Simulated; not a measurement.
# Si2Cu4Br8Hg2, r2SCAN: a self-consistent calculation at fixed positions

Program: an electronic-structure code (development build), plane waves with its own PAW datasets. The cell is a known structure type with other elements put in, at an estimated volume. It was generated, and needn't be a real material.

## Input

Lengths are in Å, energies in eV and positions fractional. Keys for the starting density, mixing and convergence are left out.

```yaml
crystal:
  lattice:
    - [8.219345, 0.0, 0.0]
    - [0.0, 7.008073, 0.0]
    - [0.0, 0.0, 6.75933]
  atoms:
    - { symbol: Si, position: [0.0, 0.6667, 0.375] }
    - { symbol: Si, position: [0.5, 0.3333, 0.875] }
    - { symbol: Cu, position: [0.25, 0.1667, 0.375] }
    - { symbol: Cu, position: [0.25, 0.8333, 0.875] }
    - { symbol: Cu, position: [0.75, 0.1667, 0.375] }
    - { symbol: Cu, position: [0.75, 0.8333, 0.875] }
    - { symbol: Br, position: [0.0, 0.6667, 0.0] }
    - { symbol: Br, position: [0.5, 0.3333, 0.5] }
    - { symbol: Br, position: [0.25, 0.1667, 0.0] }
    - { symbol: Br, position: [0.25, 0.8333, 0.5] }
    - { symbol: Br, position: [0.75, 0.1667, 0.0] }
    - { symbol: Br, position: [0.75, 0.8333, 0.5] }
    - { symbol: Br, position: [0.0, 0.3333, 0.5] }
    - { symbol: Br, position: [0.5, 0.6667, 0.0] }
    - { symbol: Hg, position: [0.0, 0.3333, 0.875] }
    - { symbol: Hg, position: [0.5, 0.6667, 0.375] }
kpoints:
  mp_grid: { grid: [3, 3, 3], shift: [0.5, 0.0, 0.0] }
magnetization:
  spin_polarized: false
scf:
  occupations: { method: fermi_dirac }
  lower_state_search: "off"
hamiltonian:
  pseudopotentials: { kind: paw }
  xc: r2scan
basis:
  ecutwfc: 500
```

## Result

- Free energy: -77794.0782 eV per cell, -4862.1299 eV per atom (its zero depends on the PAW datasets)
- Energy extrapolated to zero smearing: -77793.9888 eV per cell
- Valence electrons: 180
- k-points at the start of the run: 8
- Spin: not polarised

Electrons near each atom are the smooth valence density's integral over a sphere (radii in Å: Si 1.40, Cu 1.40, Br 1.40, Hg 1.40). The spheres may overlap, only waves up to 11 Å⁻¹ are summed, and the values aren't ionic charges.

| Atom | Electrons |
|---|---|
| Si 1 | 3.08 |
| Si 2 | 3.08 |
| Cu 3 | 18.34 |
| Cu 4 | 18.34 |
| Cu 5 | 18.34 |
| Cu 6 | 18.34 |
| Br 7 | 6.27 |
| Br 8 | 6.27 |
| Br 9 | 6.26 |
| Br 10 | 6.26 |
| Br 11 | 6.26 |
| Br 12 | 6.26 |
| Br 13 | 6.26 |
| Br 14 | 6.26 |
| Hg 15 | 18.89 |
| Hg 16 | 18.89 |

Long-wave Fourier components of the smooth valence density, as its integral over the cell times exp(-iG·r), in electrons:

| h k l | d, Å | Re | Im |
|---|---|---|---|
| 0 1 0 | 7.008 | 14.8 | 0.00 |
| 1 1 0 | 5.333 | 0.00 | -25.0 |
| 1 -1 0 | 5.333 | 0.00 | 25.0 |
| 1 0 1 | 5.221 | 20.3 | 20.3 |
| 1 0 -1 | 5.221 | 20.3 | -20.3 |
| 0 1 1 | 4.865 | -18.5 | 18.5 |
| 0 1 -1 | 4.865 | 18.5 | 18.5 |
| 1 1 1 | 4.187 | -9.58 | -9.54 |
| 1 1 -1 | 4.187 | -9.58 | 9.54 |
| 1 -1 1 | 4.187 | -9.58 | -9.54 |
| 1 -1 -1 | 4.187 | -9.58 | 9.54 |
| 2 0 0 | 4.110 | -30.4 | 0.00 |
| 2 1 0 | 3.545 | -61.4 | 0.00 |
| 2 -1 0 | 3.545 | -61.4 | 0.00 |

This state isn't known to be the ground state.
